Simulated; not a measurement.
# Mo2Pt4Si6B, a composed functional: a self-consistent calculation at fixed positions

Program: an electronic-structure code (development build), plane waves with its own PAW datasets. The cell is a crystal's, with a point defect. It was generated, and needn't be a real material.

## Input

Lengths are in Å, energies in eV and positions fractional. Keys for the starting density, mixing and convergence are left out.

```yaml
crystal:
  lattice:
    - [3.451548, 0.007067, 0.016443]
    - [0.01856, 9.000069, 0.092758]
    - [0.025873, 0.055572, 5.41377]
  atoms:
    - { symbol: Mo, position: [0.980432, 0.611179, 0.992283] }
    - { symbol: Mo, position: [0.024365, 0.386367, 0.487175] }
    - { symbol: Pt, position: [0.54169, 0.028211, 0.992937] }
    - { symbol: Pt, position: [0.499062, 0.973763, 0.546583] }
    - { symbol: Pt, position: [0.010759, 0.276815, 0.006522] }
    - { symbol: Pt, position: [0.006797, 0.713979, 0.496188] }
    - { symbol: Si, position: [0.499938, 0.211797, 0.65872] }
    - { symbol: Si, position: [0.493114, 0.762646, 0.149666] }
    - { symbol: Si, position: [0.447637, 0.423964, 0.207293] }
    - { symbol: Si, position: [0.539046, 0.583499, 0.639694] }
    - { symbol: Si, position: [0.016912, 0.130898, 0.370812] }
    - { symbol: Si, position: [0.014561, 0.867653, 0.865407] }
    - { symbol: B, position: [0.042081, 0.111361, 0.756196] }
kpoints:
  mp_grid: { grid: [5, 2, 4], shift: [0.0, 0.5, 0.0] }
magnetization:
  spin_polarized: false
scf:
  occupations: { method: gaussian, width: 0.0186 }
  lower_state_search: "off"
hamiltonian:
  pseudopotentials: { kind: paw }
  xc: { exchange: r2scan, correlation: pbe }
basis:
  ecutwfc: 500
```

## Result

- Free energy: -64063.0874 eV per cell, -4927.9298 eV per atom (its zero depends on the PAW datasets)
- Energy extrapolated to zero smearing: -64063.0870 eV per cell
- Valence electrons: 127
- k-points at the start of the run: 20
- Spin: not polarised

Electrons near each atom are the smooth valence density's integral over a sphere (radii in Å: Mo 1.40, Pt 1.40, Si 1.40, B 1.15). The spheres may overlap, only waves up to 11 Å⁻¹ are summed, and the values aren't ionic charges.

| Atom | Electrons |
|---|---|
| Mo 1 | 13.12 |
| Mo 2 | 13.34 |
| Pt 3 | 17.66 |
| Pt 4 | 17.62 |
| Pt 5 | 17.60 |
| Pt 6 | 17.59 |
| Si 7 | 4.76 |
| Si 8 | 4.02 |
| Si 9 | 4.31 |
| Si 10 | 4.32 |
| Si 11 | 4.30 |
| Si 12 | 4.33 |
| B 13 | 3.59 |

Long-wave Fourier components of the smooth valence density, as its integral over the cell times exp(-iG·r), in electrons:

| h k l | d, Å | Re | Im |
|---|---|---|---|
| 0 1 0 | 8.999 | 8.66 | -2.04 |
| 0 0 1 | 5.413 | -0.26 | 5.63 |
| 0 1 1 | 4.681 | 0.77 | -7.52 |
| 0 1 -1 | 4.597 | 2.83 | -22.6 |
| 0 2 0 | 4.499 | 2.00 | -4.66 |
| 0 2 1 | 3.495 | 2.41 | -7.85 |
| 1 0 0 | 3.451 | 16.7 | 0.50 |
| 0 2 -1 | 3.426 | -3.05 | -16.9 |
| 1 1 0 | 3.227 | -36.8 | 1.82 |
| 1 -1 0 | 3.218 | -32.9 | 4.07 |
| 0 3 0 | 2.999 | 35.8 | -0.57 |
| 1 0 1 | 2.923 | -0.28 | 1.35 |
| 1 0 -1 | 2.898 | 0.73 | 7.44 |
| 1 1 1 | 2.792 | -0.62 | -8.11 |

This state isn't known to be the ground state.
